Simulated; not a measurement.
# Lu2Si2O7Y6As6, r2SCAN: a self-consistent calculation at fixed positions

Program: an electronic-structure code (development build), plane waves with its own PAW datasets. The cell is a stack of two films. It was generated, and needn't be a real material.

## Input

Lengths are in Å, energies in eV and positions fractional. Keys for the starting density, mixing and convergence are left out.

```yaml
crystal:
  lattice:
    - [5.722533, -0.089414, -0.00749]
    - [0.368358, -4.493177, -0.133495]
    - [-0.023686, 0.545073, 18.454432]
  atoms:
    - { symbol: Lu, position: [0.57892, 0.586056, 0.13145] }
    - { symbol: Lu, position: [0.056264, 0.498938, 0.011077] }
    - { symbol: Si, position: [0.361439, 0.297363, 0.305616] }
    - { symbol: Si, position: [0.017457, 0.062413, 0.159704] }
    - { symbol: O, position: [0.153953, 0.163249, 0.222181] }
    - { symbol: O, position: [0.739498, 0.8024, 0.033355] }
    - { symbol: O, position: [0.896317, 0.269413, 0.10913] }
    - { symbol: O, position: [0.556972, 0.456229, 0.250768] }
    - { symbol: O, position: [0.221576, 0.802605, 0.113118] }
    - { symbol: O, position: [0.823567, 0.869162, 0.205303] }
    - { symbol: O, position: [0.420579, 0.343535, 0.042935] }
    - { symbol: "Y", position: [0.854705, 0.578821, 0.394973] }
    - { symbol: "Y", position: [0.366003, 0.088008, 0.492776] }
    - { symbol: "Y", position: [0.86195, 0.612308, 0.608768] }
    - { symbol: "Y", position: [0.368017, 0.101218, 0.71737] }
    - { symbol: "Y", position: [0.851042, 0.598047, 0.824337] }
    - { symbol: "Y", position: [0.405506, 0.109156, 0.92877] }
    - { symbol: As, position: [0.35682, 0.607851, 0.391114] }
    - { symbol: As, position: [0.863986, 0.086518, 0.496792] }
    - { symbol: As, position: [0.365083, 0.587919, 0.608831] }
    - { symbol: As, position: [0.853247, 0.118879, 0.720182] }
    - { symbol: As, position: [0.377366, 0.590581, 0.822356] }
    - { symbol: As, position: [0.866265, 0.058732, 0.937417] }
kpoints:
  mp_grid: { grid: [3, 4, 1], shift: [0.0, 0.5, 0.5] }
magnetization:
  spin_polarized: false
scf:
  occupations: { method: fermi_dirac }
  lower_state_search: "off"
hamiltonian:
  pseudopotentials: { kind: paw }
  xc: r2scan
basis:
  ecutwfc: 500
```

## Result

- Free energy: -87114.1201 eV per cell, -3787.5704 eV per atom (its zero depends on the PAW datasets)
- Energy extrapolated to zero smearing: -87113.9791 eV per cell
- Valence electrons: 256
- k-points at the start of the run: 6
- Spin: not polarised

Electrons near each atom are the smooth valence density's integral over a sphere (radii in Å: Lu 1.40, Si 1.40, O 0.95, Y 1.40, As 1.40). The spheres may overlap, only waves up to 11 Å⁻¹ are summed, and the values aren't ionic charges.

| Atom | Electrons |
|---|---|
| Lu 1 | 22.90 |
| Lu 2 | 22.99 |
| Si 3 | 4.01 |
| Si 4 | 7.97 |
| O 5 | 5.91 |
| O 6 | 5.57 |
| O 7 | 5.99 |
| O 8 | 5.65 |
| O 9 | 5.75 |
| O 10 | 5.68 |
| O 11 | 5.68 |
| Y 12 | 8.70 |
| Y 13 | 8.79 |
| Y 14 | 8.76 |
| Y 15 | 8.79 |
| Y 16 | 8.84 |
| Y 17 | 8.88 |
| As 18 | 14.53 |
| As 19 | 14.26 |
| As 20 | 14.22 |
| As 21 | 14.26 |
| As 22 | 14.29 |
| As 23 | 14.25 |

Long-wave Fourier components of the smooth valence density, as its integral over the cell times exp(-iG·r), in electrons:

| h k l | d, Å | Re | Im |
|---|---|---|---|
| 0 0 1 | 18.430 | 30.0 | 2.78 |
| 0 0 2 | 9.215 | 27.1 | -20.9 |
| 0 0 3 | 6.143 | -5.13 | -24.3 |
| 1 0 0 | 5.696 | -1.00 | 7.23 |
| 1 0 1 | 5.446 | 13.2 | 15.2 |
| 1 0 -1 | 5.438 | 9.03 | -1.34 |
| 1 0 2 | 4.851 | 32.6 | 2.56 |
| 1 0 -2 | 4.839 | 12.1 | -6.13 |
| 0 0 4 | 4.607 | -2.67 | 10.5 |
| 0 1 0 | 4.481 | -35.2 | 7.17 |
| 0 1 -1 | 4.414 | -25.1 | -18.3 |
| 0 1 1 | 4.296 | -7.08 | 17.5 |
| 1 0 3 | 4.183 | 22.3 | -8.58 |
| 1 0 -3 | 4.171 | 18.5 | -18.3 |

This state isn't known to be the ground state.
